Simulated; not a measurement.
# Ag4Na2, a composed functional: a self-consistent calculation at fixed positions

Program: an electronic-structure code (development build), plane waves with its own PAW datasets. The cell matches entry 1509675 of the Crystallography Open Database, at 1.006 times its volume per atom.

## Input

Lengths are in Å, energies in eV and positions fractional. Keys for the starting density, mixing and convergence are left out.

```yaml
crystal:
  lattice:
    - [0.0, 3.970037, 3.970037]
    - [3.970037, 0.0, 3.970037]
    - [3.970037, 3.970037, 0.0]
  atoms:
    - { symbol: Ag, position: [0.625, 0.625, 0.625] }
    - { symbol: Ag, position: [0.125, 0.625, 0.625] }
    - { symbol: Ag, position: [0.625, 0.625, 0.125] }
    - { symbol: Ag, position: [0.625, 0.125, 0.625] }
    - { symbol: Na, position: [0.0, 0.0, 0.0] }
    - { symbol: Na, position: [0.25, 0.25, 0.25] }
kpoints:
  mp_grid: { grid: [2, 2, 2], shift: [0, 0, 0] }
magnetization:
  spin_polarized: false
scf:
  occupations: { method: fermi_dirac }
hamiltonian:
  pseudopotentials: { kind: paw }
  xc:
    exchange: pbe
    correlation: pbe
    exx: { coeff: 0.414, omega: 0.101 }
basis:
  ecutwfc: 420
```

## Result

The hybrid ran on the mesh above. Its free energy and density were then corrected to a 4×4×4 mesh, by adding the change that a PBE run showed between the two meshes.

- Free energy: -33357.5291 eV per cell, -5559.5882 eV per atom (its zero depends on the PAW datasets)
- Valence electrons: 94
- k-points at the start of the run: 3
- Spin: not polarised

Electrons near each atom are the smooth valence density's integral over a sphere (radii in Å: Ag 1.40, Na 1.40). The spheres may overlap, only waves up to 11 Å⁻¹ are summed, and the values aren't ionic charges.

| Atom | Electrons |
|---|---|
| Ag 1 | 18.11 |
| Ag 2 | 18.11 |
| Ag 3 | 18.11 |
| Ag 4 | 18.11 |
| Na 5 | 8.29 |
| Na 6 | 8.29 |

Long-wave Fourier components of the smooth valence density, as its integral over the cell times exp(-iG·r), in electrons:

| h k l | d, Å | Re | Im |
|---|---|---|---|
| 0 0 1 | 4.584 | -14.7 | 14.7 |
| 0 1 0 | 4.584 | -14.7 | 14.7 |
| 1 0 0 | 4.584 | -14.7 | 14.7 |
| 1 1 1 | 4.584 | -14.7 | -14.7 |
| 0 1 -1 | 2.807 | 12.9 | 0.00 |
| 1 0 -1 | 2.807 | 12.9 | 0.00 |
| 1 1 2 | 2.807 | 12.9 | 0.00 |
| 1 2 1 | 2.807 | 12.9 | 0.00 |
| 1 -1 0 | 2.807 | 12.9 | 0.00 |
| 2 1 1 | 2.807 | 12.9 | 0.00 |
| 0 1 2 | 2.394 | 20.7 | 20.7 |
| 0 2 1 | 2.394 | 20.7 | 20.7 |
| 1 0 2 | 2.394 | 20.7 | 20.7 |
| 1 1 -1 | 2.394 | 20.7 | -20.7 |

This state isn't known to be the ground state.
